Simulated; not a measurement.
# I2Cd4As6, PBE: a self-consistent calculation at fixed positions

Program: an electronic-structure code (development build), plane waves with its own PAW datasets. The cell is strained, with displaced atoms. It was generated, and needn't be a real material.

## Input

Lengths are in Å, energies in eV and positions fractional. Keys for the starting density, mixing and convergence are left out.

```yaml
crystal:
  lattice:
    - [4.213841, 4.748791, -0.043337]
    - [4.360139, -4.877431, -0.077553]
    - [1.605628, -0.050282, -8.104185]
  atoms:
    - { symbol: I, position: [0.604367, 0.867563, 0.971558] }
    - { symbol: I, position: [0.867911, 0.631465, 0.484745] }
    - { symbol: Cd, position: [0.147697, 0.846583, 0.996147] }
    - { symbol: Cd, position: [0.861892, 0.134215, 0.490614] }
    - { symbol: Cd, position: [0.632362, 0.357594, 0.905921] }
    - { symbol: Cd, position: [0.328525, 0.646126, 0.427216] }
    - { symbol: As, position: [0.156115, 0.08115, 0.679703] }
    - { symbol: As, position: [0.096306, 0.160607, 0.178716] }
    - { symbol: As, position: [0.024479, 0.460333, 0.963056] }
    - { symbol: As, position: [0.452599, 0.037608, 0.465946] }
    - { symbol: As, position: [0.411984, 0.322257, 0.262546] }
    - { symbol: As, position: [0.337796, 0.410922, 0.752418] }
kpoints:
  mp_grid: { grid: [3, 3, 3], shift: [0.0, 0.0, 0.5] }
magnetization:
  spin_polarized: false
scf:
  occupations: { method: fermi_dirac }
  lower_state_search: "off"
hamiltonian:
  pseudopotentials: { kind: paw }
  xc: pbe
basis:
  ecutwfc: 420
```

## Result

- Free energy: -77182.3807 eV per cell, -6431.8651 eV per atom (its zero depends on the PAW datasets)
- Energy extrapolated to zero smearing: -77182.3789 eV per cell
- Valence electrons: 204
- k-points at the start of the run: 14
- Spin: not polarised

Electrons near each atom are the smooth valence density's integral over a sphere (radii in Å: I 1.40, Cd 1.40, As 1.40). The spheres may overlap, only waves up to 11 Å⁻¹ are summed, and the values aren't ionic charges.

| Atom | Electrons |
|---|---|
| I 1 | 15.09 |
| I 2 | 15.09 |
| Cd 3 | 18.70 |
| Cd 4 | 18.71 |
| Cd 5 | 18.76 |
| Cd 6 | 18.67 |
| As 7 | 14.04 |
| As 8 | 14.03 |
| As 9 | 14.01 |
| As 10 | 14.13 |
| As 11 | 14.10 |
| As 12 | 14.08 |

Long-wave Fourier components of the smooth valence density, as its integral over the cell times exp(-iG·r), in electrons:

| h k l | d, Å | Re | Im |
|---|---|---|---|
| 0 0 1 | 8.081 | -2.27 | 3.11 |
| 0 1 0 | 6.412 | 1.64 | -20.2 |
| 1 0 0 | 6.235 | 0.50 | -26.5 |
| 0 1 1 | 5.477 | -5.56 | -3.98 |
| 1 0 1 | 5.340 | -3.07 | -0.56 |
| 1 -1 0 | 4.811 | 5.16 | -3.94 |
| 0 1 -1 | 4.665 | -10.8 | 7.91 |
| 1 0 -1 | 4.612 | 9.19 | -1.50 |
| 1 1 0 | 4.192 | 13.7 | 0.35 |
| 1 -1 -1 | 4.146 | -10.3 | -17.9 |
| 1 -1 1 | 4.122 | 6.00 | -15.4 |
| 1 1 1 | 4.085 | -0.04 | -2.06 |
| 0 0 2 | 4.040 | 53.9 | 30.5 |
| 0 1 2 | 3.702 | 3.46 | 14.5 |

This state isn't known to be the ground state.
